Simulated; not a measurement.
# Na5SCoO2, PBE +U: a self-consistent calculation at fixed positions

Program: an electronic-structure code (development build), plane waves with its own PAW datasets. The cell is a slab in vacuum. It was generated, and needn't be a real material.

## Input

Lengths are in Å, energies in eV and positions fractional. Keys for the starting density, mixing and convergence are left out.

```yaml
crystal:
  lattice:
    - [4.592732, 0.0, 0.0]
    - [-0.281475, 9.227817, 0.0]
    - [0.0, 0.0, 20.0347897]
  atoms:
    - { symbol: Na, position: [0.006654, 0.533334, 0.424262], spin: 0.0 }
    - { symbol: S, position: [0.509722, 0.661121, 0.52152436], spin: 0.0 }
    - { symbol: Na, position: [0.504184, 0.3516, 0.47069255], spin: 0.0 }
    - { symbol: Na, position: [0.052501, 0.480525, 0.57226904], spin: 0.0 }
    - { symbol: Na, position: [0.523587, 0.972494, 0.575738], spin: 0.0 }
    - { symbol: Na, position: [0.006055, 0.838461, 0.4735322], spin: 0.0 }
    - { symbol: Co, position: [0.021582, 0.152094, 0.5238862], spin: 3.0 }
    - { symbol: O, position: [0.007244, 0.325042, 0.47974314], spin: 0.0 }
    - { symbol: O, position: [0.054408, 0.996892, 0.56728397], spin: 0.0 }
  symmetry: { detect: false, time_reversal: true }
kpoints:
  mp_grid: { grid: [4, 2, 1], shift: [0.5, 0.5, 0.0] }
magnetization:
  spin_polarized: true
scf:
  occupations: { method: gaussian, width: 0.0704 }
  lower_state_search: "off"
hamiltonian:
  pseudopotentials: { kind: paw }
  xc: pbe
  hubbard:
    projectors: all-electron-ortho-atomic
    sites: [{ species: Co, l: d, u_eff: 2.54 }]
efield:
  axis: 3
  dipole_correction: true
basis:
  ecutwfc: 420
```

## Result

- Free energy: -14596.2660 eV per cell, -1621.8073 eV per atom (its zero depends on the PAW datasets)
- Energy extrapolated to zero smearing: -14596.2655 eV per cell
- Valence electrons: 80
- k-points at the start of the run: 4
- Spin: collinear
- Total spin moment of the cell: about 2.0 μB

Electrons near each atom are the smooth valence density's integral over a sphere (radii in Å: Na 1.40, S 1.32, Co 1.39, O 0.95). The spheres may overlap, only waves up to 11 Å⁻¹ are summed, and the values aren't ionic charges. The spin moments are the program's own, from other spheres that don't overlap.

| Atom | Electrons | Spin moment, μB |
|---|---|---|
| Na 1 | 8.29 | 0.00 |
| S 2 | 5.17 | -0.01 |
| Na 3 | 8.35 | 0.00 |
| Na 4 | 8.24 | 0.00 |
| Na 5 | 8.33 | 0.00 |
| Na 6 | 8.25 | 0.00 |
| Co 7 | 17.34 | 1.65 |
| O 8 | 5.64 | 0.07 |
| O 9 | 5.68 | 0.12 |

Eigenvalues of the Hubbard occupation matrices (spin up; spin down):

- Co 7 3d: 0.78 0.99 0.99 0.99 0.99; 0.15 0.15 0.63 0.95 0.97

Long-wave Fourier components of the smooth valence density, as its integral over the cell times exp(-iG·r), in electrons:

| h k l | d, Å | Re | Im |
|---|---|---|---|
| 0 0 1 | 20.035 | -75.4 | 5.92 |
| 0 0 2 | 10.017 | 62.8 | -10.4 |
| 0 1 0 | 9.228 | 0.94 | -11.3 |
| 0 1 1 | 8.382 | -0.09 | 19.2 |
| 0 1 -1 | 8.382 | -2.24 | 3.39 |
| 0 1 2 | 6.787 | -0.25 | -25.5 |
| 0 1 -2 | 6.787 | 3.82 | 2.74 |
| 0 0 3 | 6.678 | -45.0 | 12.3 |
| 0 1 3 | 5.410 | 0.15 | 28.8 |
| 0 1 -3 | 5.410 | -5.44 | -6.11 |
| 0 0 4 | 5.009 | 26.0 | -11.2 |
| 0 2 0 | 4.614 | 11.2 | 2.06 |
| 1 0 0 | 4.591 | 28.1 | -5.58 |
| 0 2 1 | 4.496 | -6.49 | 3.98 |

This state isn't known to be the ground state.
